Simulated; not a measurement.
# Al2Ag2S4, PBE: a self-consistent calculation at fixed positions

Program: an electronic-structure code (development build), plane waves with its own PAW datasets. The cell is a known structure type with other elements put in, then strained and with its atoms displaced. It was generated, and needn't be a real material.

## Input

Lengths are in Å, energies in eV and positions fractional. Keys for the starting density, mixing and convergence are left out.

```yaml
crystal:
  lattice:
    - [3.196588, 5.242782, 0.122432]
    - [3.102655, -5.184663, -0.230282]
    - [1.874891, -0.136156, -4.661448]
  atoms:
    - { symbol: Al, position: [0.988751, 0.991338, 0.755687] }
    - { symbol: Al, position: [0.992032, 0.006091, 0.251996] }
    - { symbol: Ag, position: [0.34865, 0.641658, 0.750799] }
    - { symbol: Ag, position: [0.634595, 0.343202, 0.247547] }
    - { symbol: S, position: [0.292689, 0.080515, 0.936289] }
    - { symbol: S, position: [0.915668, 0.689972, 0.575845] }
    - { symbol: S, position: [0.697587, 0.922624, 0.05378] }
    - { symbol: S, position: [0.069613, 0.286993, 0.419478] }
kpoints:
  mp_grid: { grid: [4, 4, 4], shift: [0.0, 0.0, 0.5] }
magnetization:
  spin_polarized: false
scf:
  occupations: { method: gaussian, width: 0.1304 }
  lower_state_search: "off"
hamiltonian:
  pseudopotentials: { kind: paw }
  xc: pbe
basis:
  ecutwfc: 420
```

## Result

- Free energy: -19863.3431 eV per cell, -2482.9179 eV per atom (its zero depends on the PAW datasets)
- Energy extrapolated to zero smearing: -19863.3431 eV per cell
- Valence electrons: 68
- k-points at the start of the run: 32
- Spin: not polarised

Electrons near each atom are the smooth valence density's integral over a sphere (radii in Å: Al 1.40, Ag 1.40, S 1.32). The spheres may overlap, only waves up to 11 Å⁻¹ are summed, and the values aren't ionic charges.

| Atom | Electrons |
|---|---|
| Al 1 | 4.02 |
| Al 2 | 4.01 |
| Ag 3 | 17.73 |
| Ag 4 | 17.73 |
| S 5 | 5.64 |
| S 6 | 5.66 |
| S 7 | 5.69 |
| S 8 | 5.80 |

Long-wave Fourier components of the smooth valence density, as the integral over the cell of the density times exp(-iG·r), in electrons:

| h k l | d, Å | Re | Im |
|---|---|---|---|
| 1 -1 0 | 5.204 | -1.55 | 0.16 |
| 1 0 0 | 5.160 | -11.3 | -0.57 |
| 0 1 0 | 4.978 | -10.5 | -1.16 |
| 0 0 1 | 4.621 | 0.78 | 0.14 |
| 0 1 1 | 4.253 | -18.2 | -1.27 |
| 1 0 1 | 4.150 | 15.9 | 0.90 |
| 1 -1 -1 | 3.577 | 21.6 | 0.16 |
| 1 -1 1 | 3.345 | -20.9 | -0.04 |
| 1 1 1 | 3.050 | 0.50 | 0.25 |
| 2 -1 0 | 3.035 | 22.4 | 1.18 |
| 1 0 -1 | 3.005 | -26.3 | -1.01 |
| 1 -2 0 | 2.923 | 22.3 | -0.23 |
| 1 1 0 | 2.900 | 18.6 | 2.02 |
| 0 1 -1 | 2.897 | 26.6 | 0.94 |

This state isn't known to be the ground state.
